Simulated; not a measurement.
# H4Br4SrGeSn, a composed functional: a self-consistent calculation at fixed positions

Program: an electronic-structure code (development build), plane waves with its own PAW datasets. The cell is a stack of two films. It was generated, and needn't be a real material.

## Input

Lengths are in Å, energies in eV and positions fractional. Keys for the starting density, mixing and convergence are left out.

```yaml
crystal:
  lattice:
    - [4.502873, -0.005153, -0.046363]
    - [2.255899, -3.967638, -0.01368]
    - [-0.174252, -0.041234, 16.591896]
  atoms:
    - { symbol: H, position: [0.2946, 0.851698, 0.128164] }
    - { symbol: H, position: [0.588599, 0.16392, 0.308026] }
    - { symbol: H, position: [0.915259, 0.452756, 0.473925] }
    - { symbol: H, position: [0.338336, 0.735123, 0.625661] }
    - { symbol: Br, position: [0.606377, 0.136308, 0.038754] }
    - { symbol: Br, position: [0.990468, 0.450948, 0.202916] }
    - { symbol: Br, position: [0.301199, 0.843145, 0.386602] }
    - { symbol: Br, position: [0.690807, 0.044232, 0.548312] }
    - { symbol: Sr, position: [0.246594, 0.921746, 0.937315] }
    - { symbol: Ge, position: [0.514955, 0.24788, 0.775807] }
    - { symbol: Sn, position: [0.838747, 0.581878, 0.848228] }
kpoints:
  mp_grid: { grid: [5, 5, 1], shift: [0.5, 0.5, 0.0] }
magnetization:
  spin_polarized: false
scf:
  occupations: { method: fermi_dirac }
  lower_state_search: "off"
hamiltonian:
  pseudopotentials: { kind: paw }
  xc: { exchange: { slater: 0.52, rpbe: 0.48 }, correlation: pbesol }
basis:
  ecutwfc: 420
```

## Result

- Free energy: -24614.4603 eV per cell, -2237.6782 eV per atom (its zero depends on the PAW datasets)
- Energy extrapolated to zero smearing: -24614.3703 eV per cell
- Valence electrons: 70
- k-points at the start of the run: 13
- Spin: not polarised

Electrons near each atom are the smooth valence density's integral over a sphere (radii in Å: H 0.66, Br 1.40, Sr 1.40, Ge 1.40, Sn 1.40). The spheres may overlap, only waves up to 11 Å⁻¹ are summed, and the values aren't ionic charges.

| Atom | Electrons |
|---|---|
| H 1 | 0.36 |
| H 2 | 0.32 |
| H 3 | 0.33 |
| H 4 | 0.37 |
| Br 5 | 6.04 |
| Br 6 | 5.76 |
| Br 7 | 5.75 |
| Br 8 | 5.74 |
| Sr 9 | 8.16 |
| Ge 10 | 12.53 |
| Sn 11 | 12.34 |

Long-wave Fourier components of the smooth valence density, as its integral over the cell times exp(-iG·r), in electrons:

| h k l | d, Å | Re | Im |
|---|---|---|---|
| 0 0 1 | 16.589 | 14.6 | 16.8 |
| 0 0 2 | 8.294 | -4.06 | 17.7 |
| 0 0 3 | 5.530 | -14.6 | -0.99 |
| 0 0 4 | 4.147 | 1.39 | -9.41 |
| 0 1 0 | 3.965 | 1.95 | -4.89 |
| 1 1 0 | 3.919 | -6.21 | 3.81 |
| 1 0 0 | 3.911 | -8.01 | 5.63 |
| 0 1 1 | 3.861 | 2.52 | -3.60 |
| 0 1 -1 | 3.852 | -8.92 | 1.53 |
| 1 1 -1 | 3.828 | 3.50 | -0.54 |
| 1 0 -1 | 3.824 | 9.49 | 9.75 |
| 1 1 1 | 3.801 | -12.9 | -6.32 |
| 1 0 1 | 3.789 | -6.40 | -7.79 |
| 0 1 2 | 3.584 | 6.71 | 4.89 |

This state isn't known to be the ground state.
